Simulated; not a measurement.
# Si2DyRh3, PBE: a self-consistent calculation at fixed positions

Program: an electronic-structure code (development build), plane waves with its own PAW datasets. The cell matches entry 1524205 of the Crystallography Open Database, at 1.004 times its volume per atom.

## Input

Lengths are in Å, energies in eV and positions fractional. Keys for the starting density, mixing and convergence are left out.

```yaml
crystal:
  lattice:
    - [5.493874, 0.0, 0.0]
    - [-2.746937, 4.757839, 0.0]
    - [0.0, 0.0, 3.546082]
  atoms:
    - { symbol: Si, position: [0.3333, 0.6667, 0.0] }
    - { symbol: Si, position: [0.6666, 0.3333, 0.0] }
    - { symbol: Dy, position: [0.0, 0.0, 0.0] }
    - { symbol: Rh, position: [0.5, 0.0, 0.5] }
    - { symbol: Rh, position: [0.5, 0.5, 0.5] }
    - { symbol: Rh, position: [0.0, 0.5, 0.5] }
kpoints:
  mp_grid: { grid: [4, 4, 5], shift: [0.0, 0.0, 0.0] }
magnetization:
  spin_polarized: false
scf:
  occupations: { method: fermi_dirac }
  lower_state_search: "off"
hamiltonian:
  pseudopotentials: { kind: paw }
  xc: pbe
basis:
  ecutwfc: 420
```

## Result

- Free energy: -31087.8039 eV per cell, -5181.3006 eV per atom (its zero depends on the PAW datasets)
- Energy extrapolated to zero smearing: -31087.3802 eV per cell
- Valence electrons: 79
- k-points at the start of the run: 21
- Spin: not polarised

Electrons near each atom are the smooth valence density's integral over a sphere (radii in Å: Si 1.40, Dy 1.40, Rh 1.40). The spheres may overlap, only waves up to 11 Å⁻¹ are summed, and the values aren't ionic charges.

| Atom | Electrons |
|---|---|
| Si 1 | 4.13 |
| Si 2 | 4.13 |
| Dy 3 | 17.86 |
| Rh 4 | 16.69 |
| Rh 5 | 16.69 |
| Rh 6 | 16.69 |

Long-wave Fourier components of the smooth valence density, as its integral over the cell times exp(-iG·r), in electrons:

| h k l | d, Å | Re | Im |
|---|---|---|---|
| 0 1 0 | 4.758 | -0.25 | 0.00 |
| 1 0 0 | 4.758 | -0.25 | 0.00 |
| 1 -1 0 | 4.758 | -0.25 | 0.00 |
| 0 0 1 | 3.546 | -19.1 | 0.00 |
| 0 1 1 | 2.843 | 21.5 | 0.00 |
| 0 1 -1 | 2.843 | 21.5 | 0.00 |
| 1 0 1 | 2.843 | 21.5 | 0.00 |
| 1 0 -1 | 2.843 | 21.5 | 0.00 |
| 1 -1 1 | 2.843 | 21.5 | 0.00 |
| 1 -1 -1 | 2.843 | 21.5 | 0.00 |
| 1 1 0 | 2.747 | 3.39 | 0.00 |
| 1 -2 0 | 2.747 | 3.39 | 0.00 |
| 2 -1 0 | 2.747 | 3.39 | 0.00 |
| 0 2 0 | 2.379 | 35.4 | 0.00 |

This state isn't known to be the ground state.
